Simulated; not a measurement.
# Hf2Ge4, PBE with spin-orbit coupling: a self-consistent calculation at fixed positions

Program: an electronic-structure code (development build), plane waves with its own PAW datasets. The cell is strained, with displaced atoms. It was generated, and needn't be a real material.

## Input

Lengths are in Å, energies in eV and positions fractional. Keys for the starting density, mixing and convergence are left out.

```yaml
crystal:
  lattice:
    - [3.846274, -0.097391, 0.054103]
    - [2.114631, -7.788089, 0.076178]
    - [-0.053598, 0.024752, -3.727747]
  atoms:
    - { symbol: Hf, position: [0.120206, 0.778319, 0.751952] }
    - { symbol: Hf, position: [0.898894, 0.213305, 0.247316] }
    - { symbol: Ge, position: [0.748286, 0.501316, 0.728916] }
    - { symbol: Ge, position: [0.243506, 0.501197, 0.252132] }
    - { symbol: Ge, position: [0.437564, 0.121119, 0.766368] }
    - { symbol: Ge, position: [0.554249, 0.893163, 0.236985] }
kpoints:
  mp_grid: { grid: [5, 3, 5], shift: [0.0, 0.5, 0.5] }
magnetization:
  noncollinear: true
  spin_orbit: true
scf:
  occupations: { method: gaussian, width: 0.0103 }
hamiltonian:
  pseudopotentials: { kind: paw_fr }
  xc: pbe
basis:
  ecutwfc: 420
```

## Result

- Free energy: -48662.7907 eV per cell, -8110.4651 eV per atom (its zero depends on the PAW datasets)
- Energy extrapolated to zero smearing: -48662.7906 eV per cell
- Valence electrons: 108
- k-points at the start of the run: 38
- Spin: spinor wavefunctions, with every site's spin moment under 0.01 μB

Electrons near each atom are the smooth valence density's integral over a sphere (radii in Å: Hf 1.40, Ge 1.40). The spheres may overlap, only waves up to 11 Å⁻¹ are summed, and the values aren't ionic charges.

| Atom | Electrons |
|---|---|
| Hf 1 | 23.94 |
| Hf 2 | 23.99 |
| Ge 3 | 13.11 |
| Ge 4 | 13.09 |
| Ge 5 | 13.21 |
| Ge 6 | 13.20 |

Long-wave Fourier components of the smooth valence density, as its integral over the cell times exp(-iG·r), in electrons:

| h k l | d, Å | Re | Im |
|---|---|---|---|
| 0 1 0 | 7.732 | 3.32 | -0.42 |
| 0 2 0 | 3.866 | -11.8 | -2.56 |
| 1 1 0 | 3.772 | 10.2 | -0.68 |
| 0 0 1 | 3.726 | 1.00 | -0.11 |
| 1 0 0 | 3.686 | 10.2 | -2.31 |
| 0 1 -1 | 3.373 | 26.1 | 1.21 |
| 0 1 1 | 3.341 | -19.8 | -1.80 |
| 1 2 0 | 3.156 | -25.5 | 0.73 |
| 1 -1 0 | 3.009 | -25.7 | 0.79 |
| 0 2 -1 | 2.699 | -6.72 | 2.11 |
| 1 1 -1 | 2.692 | 6.90 | -0.03 |
| 0 2 1 | 2.667 | 3.65 | -2.58 |
| 1 0 -1 | 2.652 | -10.0 | 0.35 |
| 1 1 1 | 2.612 | -9.00 | 2.21 |

This state isn't known to be the ground state.
